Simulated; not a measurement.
# F2O2KBi, PBEsol: a self-consistent calculation at fixed positions

Program: an electronic-structure code (development build), plane waves with its own PAW datasets. The cell is a known structure type with other elements put in, at an estimated volume, with no exact symmetry. It was generated, and needn't be a real material.

## Input

Lengths are in Å, energies in eV and positions fractional. Keys for the starting density, mixing and convergence are left out.

```yaml
crystal:
  lattice:
    - [1.41350856, -4.19588265, 0.05707679]
    - [-0.02468867, 2.36572131, -3.83773641]
    - [5.84566307, 4.18158932, -0.01926033]
  atoms:
    - { symbol: F, position: [0.336679, 0.692782, 0.075861] }
    - { symbol: F, position: [0.628974, 0.403937, 0.938284] }
    - { symbol: O, position: [0.085658, 0.89293, 0.308025] }
    - { symbol: O, position: [0.919662, 0.111035, 0.688236] }
    - { symbol: K, position: [0.503956, 0.458328, 0.512278] }
    - { symbol: Bi, position: [0.044543, 0.036968, 0.984905] }
kpoints:
  mp_grid: { grid: [5, 5, 3], shift: [0.0, 0.5, 0.0] }
magnetization:
  spin_polarized: false
scf:
  occupations: { method: fermi_dirac }
  lower_state_search: "off"
hamiltonian:
  pseudopotentials: { kind: paw }
  xc: pbesol
basis:
  ecutwfc: 420
```

## Result

- Free energy: -16478.0074 eV per cell, -2746.3346 eV per atom (its zero depends on the PAW datasets)
- Energy extrapolated to zero smearing: -16477.9763 eV per cell
- Valence electrons: 50
- k-points at the start of the run: 38
- Spin: not polarised

Electrons near each atom are the smooth valence density's integral over a sphere (radii in Å: F 0.96, O 0.95, K 1.40, Bi 1.40). The spheres may overlap, only waves up to 11 Å⁻¹ are summed, and the values aren't ionic charges.

| Atom | Electrons |
|---|---|
| F 1 | 6.61 |
| F 2 | 6.64 |
| O 3 | 5.36 |
| O 4 | 5.48 |
| K 5 | 7.83 |
| Bi 6 | 12.61 |

Long-wave Fourier components of the smooth valence density, as its integral over the cell times exp(-iG·r), in electrons:

| h k l | d, Å | Re | Im |
|---|---|---|---|
| 0 0 1 | 6.753 | 12.8 | 1.16 |
| 0 1 0 | 3.809 | 4.06 | -1.65 |
| 1 -1 -1 | 3.798 | 3.98 | -3.63 |
| 1 0 0 | 3.755 | 4.40 | -3.35 |
| 1 -1 0 | 3.647 | 15.7 | -3.26 |
| 0 1 1 | 3.621 | 15.3 | 0.80 |
| 1 0 -1 | 3.543 | 13.0 | -3.43 |
| 0 0 2 | 3.376 | 14.3 | -0.10 |
| 0 1 -1 | 3.080 | -4.99 | 1.92 |
| 1 0 1 | 3.071 | -3.84 | -2.57 |
| 1 -1 -2 | 3.052 | -4.00 | -7.12 |
| 1 -1 1 | 2.830 | -4.00 | 2.70 |
| 0 1 2 | 2.801 | -4.01 | -1.71 |
| 1 0 -2 | 2.750 | -4.32 | -3.03 |

This state isn't known to be the ground state.
